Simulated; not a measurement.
# Cl12Hf2Fe2, a composed functional: a self-consistent calculation at fixed positions

Program: an electronic-structure code (development build), plane waves with its own PAW datasets. The cell is strained, with displaced atoms. It was generated, and needn't be a real material.

## Input

Lengths are in Å, energies in eV and positions fractional. Keys for the starting density, mixing and convergence are left out.

```yaml
crystal:
  lattice:
    - [3.040365, 5.348226, 0.102291]
    - [-3.040341, 5.348212, 0.074534]
    - [0.052112, 0.191667, 11.336764]
  atoms:
    - { symbol: Cl, position: [0.342023, 0.978512, 0.63137] }
    - { symbol: Cl, position: [0.677338, 0.337362, 0.619092] }
    - { symbol: Cl, position: [0.989306, 0.674563, 0.624003] }
    - { symbol: Cl, position: [0.679683, 0.962933, 0.866714] }
    - { symbol: Cl, position: [0.99581, 0.330144, 0.862244] }
    - { symbol: Cl, position: [0.347775, 0.691693, 0.864435] }
    - { symbol: Cl, position: [0.676301, 0.013908, 0.361039] }
    - { symbol: Cl, position: [0.299723, 0.662343, 0.381791] }
    - { symbol: Cl, position: [0.024551, 0.310928, 0.375211] }
    - { symbol: Cl, position: [0.306814, 0.027019, 0.12645] }
    - { symbol: Cl, position: [0.034579, 0.631285, 0.138256] }
    - { symbol: Cl, position: [0.674719, 0.317005, 0.122135] }
    - { symbol: Hf, position: [0.651483, 0.676162, 0.738312] }
    - { symbol: Hf, position: [0.324248, 0.326457, 0.240653] }
    - { symbol: Fe, position: [0.979415, 0.032255, 0.739781] }
    - { symbol: Fe, position: [0.015521, 0.003271, 0.252639] }
kpoints:
  mp_grid: { grid: [4, 4, 2], shift: [0.0, 0.5, 0.0] }
magnetization:
  spin_polarized: false
scf:
  occupations: { method: fermi_dirac }
  lower_state_search: "off"
hamiltonian:
  pseudopotentials: { kind: paw }
  xc: { exchange: slater, correlation: pbe }
basis:
  ecutwfc: 420
```

## Result

- Free energy: -51899.0324 eV per cell, -3243.6895 eV per atom (its zero depends on the PAW datasets)
- Energy extrapolated to zero smearing: -51898.8117 eV per cell
- Valence electrons: 168
- k-points at the start of the run: 16
- Spin: not polarised

Electrons near each atom are the smooth valence density's integral over a sphere (radii in Å: Cl 1.28, Hf 1.40, Fe 1.40). The spheres may overlap, only waves up to 11 Å⁻¹ are summed, and the values aren't ionic charges.

| Atom | Electrons |
|---|---|
| Cl 1 | 6.30 |
| Cl 2 | 6.20 |
| Cl 3 | 6.17 |
| Cl 4 | 6.19 |
| Cl 5 | 6.16 |
| Cl 6 | 6.24 |
| Cl 7 | 6.19 |
| Cl 8 | 6.13 |
| Cl 9 | 6.19 |
| Cl 10 | 6.25 |
| Cl 11 | 6.33 |
| Cl 12 | 6.15 |
| Hf 13 | 24.39 |
| Hf 14 | 24.38 |
| Fe 15 | 15.47 |
| Fe 16 | 15.52 |

Long-wave Fourier components of the smooth valence density, as its integral over the cell times exp(-iG·r), in electrons:

| h k l | d, Å | Re | Im |
|---|---|---|---|
| 0 0 1 | 11.332 | -2.75 | 0.32 |
| 0 0 2 | 5.666 | -76.9 | -7.32 |
| 1 1 0 | 5.346 | 4.72 | -5.03 |
| 0 1 0 | 5.286 | 8.34 | -3.26 |
| 1 0 0 | 5.285 | 7.33 | -2.53 |
| 1 1 1 | 4.899 | 37.7 | 3.01 |
| 1 0 1 | 4.835 | -43.7 | -6.91 |
| 0 1 1 | 4.806 | -39.9 | -2.54 |
| 0 1 -1 | 4.775 | 39.0 | -3.54 |
| 1 1 -1 | 4.774 | -42.0 | -1.43 |
| 1 0 -1 | 4.745 | 40.2 | 2.17 |
| 1 1 2 | 3.955 | -3.65 | 4.60 |
| 1 0 2 | 3.913 | -5.13 | 3.05 |
| 0 1 2 | 3.882 | -9.55 | 4.75 |

This state isn't known to be the ground state.
